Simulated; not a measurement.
# Mn2Dy8, PBE: a self-consistent calculation at fixed positions

Program: an electronic-structure code (development build), plane waves with its own PAW datasets. The cell is a known structure type with other elements put in, at an estimated volume. It was generated, and needn't be a real material.

## Input

Lengths are in Å, energies in eV and positions fractional. Keys for the starting density, mixing and convergence are left out.

```yaml
crystal:
  lattice:
    - [-4.135041, 4.135041, 3.686859]
    - [4.135041, -4.135041, 3.686859]
    - [4.135041, 4.135041, -3.686859]
  atoms:
    - { symbol: Mn, position: [0.125, 0.875, 0.25] }
    - { symbol: Mn, position: [0.875, 0.125, 0.75] }
    - { symbol: Dy, position: [0.357, 0.796, 0.561] }
    - { symbol: Dy, position: [0.796, 0.735, 0.439] }
    - { symbol: Dy, position: [0.735, 0.796, 0.939] }
    - { symbol: Dy, position: [0.796, 0.357, 0.061] }
    - { symbol: Dy, position: [0.643, 0.204, 0.439] }
    - { symbol: Dy, position: [0.204, 0.643, 0.939] }
    - { symbol: Dy, position: [0.265, 0.204, 0.061] }
    - { symbol: Dy, position: [0.204, 0.265, 0.561] }
kpoints:
  mp_grid: { grid: [3, 3, 3], shift: [0.0, 0.0, 0.0] }
magnetization:
  spin_polarized: false
scf:
  occupations: { method: fermi_dirac }
  lower_state_search: "off"
hamiltonian:
  pseudopotentials: { kind: paw }
  xc: pbe
basis:
  ecutwfc: 420
```

## Result

- Free energy: -92610.6140 eV per cell, -9261.0614 eV per atom (its zero depends on the PAW datasets)
- Energy extrapolated to zero smearing: -92607.8705 eV per cell
- Valence electrons: 190
- k-points at the start of the run: 6
- Spin: not polarised

Electrons near each atom are the smooth valence density's integral over a sphere (radii in Å: Mn 1.40, Dy 1.40). The spheres may overlap, only waves up to 11 Å⁻¹ are summed, and the values aren't ionic charges.

| Atom | Electrons |
|---|---|
| Mn 1 | 14.83 |
| Mn 2 | 14.83 |
| Dy 3 | 18.06 |
| Dy 4 | 18.06 |
| Dy 5 | 18.06 |
| Dy 6 | 18.06 |
| Dy 7 | 18.06 |
| Dy 8 | 18.06 |
| Dy 9 | 18.06 |
| Dy 10 | 18.06 |

Long-wave Fourier components of the smooth valence density, as its integral over the cell times exp(-iG·r), in electrons:

| h k l | d, Å | Re | Im |
|---|---|---|---|
| 0 1 0 | 5.504 | 14.0 | 0.00 |
| 0 1 -1 | 5.504 | -14.0 | 0.00 |
| 1 0 0 | 5.504 | 14.0 | 0.00 |
| 1 0 -1 | 5.504 | 14.0 | 0.00 |
| 1 -1 1 | 4.135 | -41.8 | 0.00 |
| 1 -1 -1 | 4.135 | 41.8 | 0.00 |
| 0 1 1 | 3.306 | -14.8 | 0.00 |
| 0 1 -2 | 3.306 | 14.8 | 0.00 |
| 1 0 1 | 3.306 | 14.8 | 0.00 |
| 1 0 -2 | 3.306 | 14.8 | 0.00 |
| 1 -2 0 | 3.306 | 14.8 | 0.00 |
| 1 -2 1 | 3.306 | 14.8 | 0.00 |
| 2 -1 0 | 3.306 | 14.8 | 0.00 |
| 2 -1 -1 | 3.306 | -14.8 | 0.00 |

This state isn't known to be the ground state.
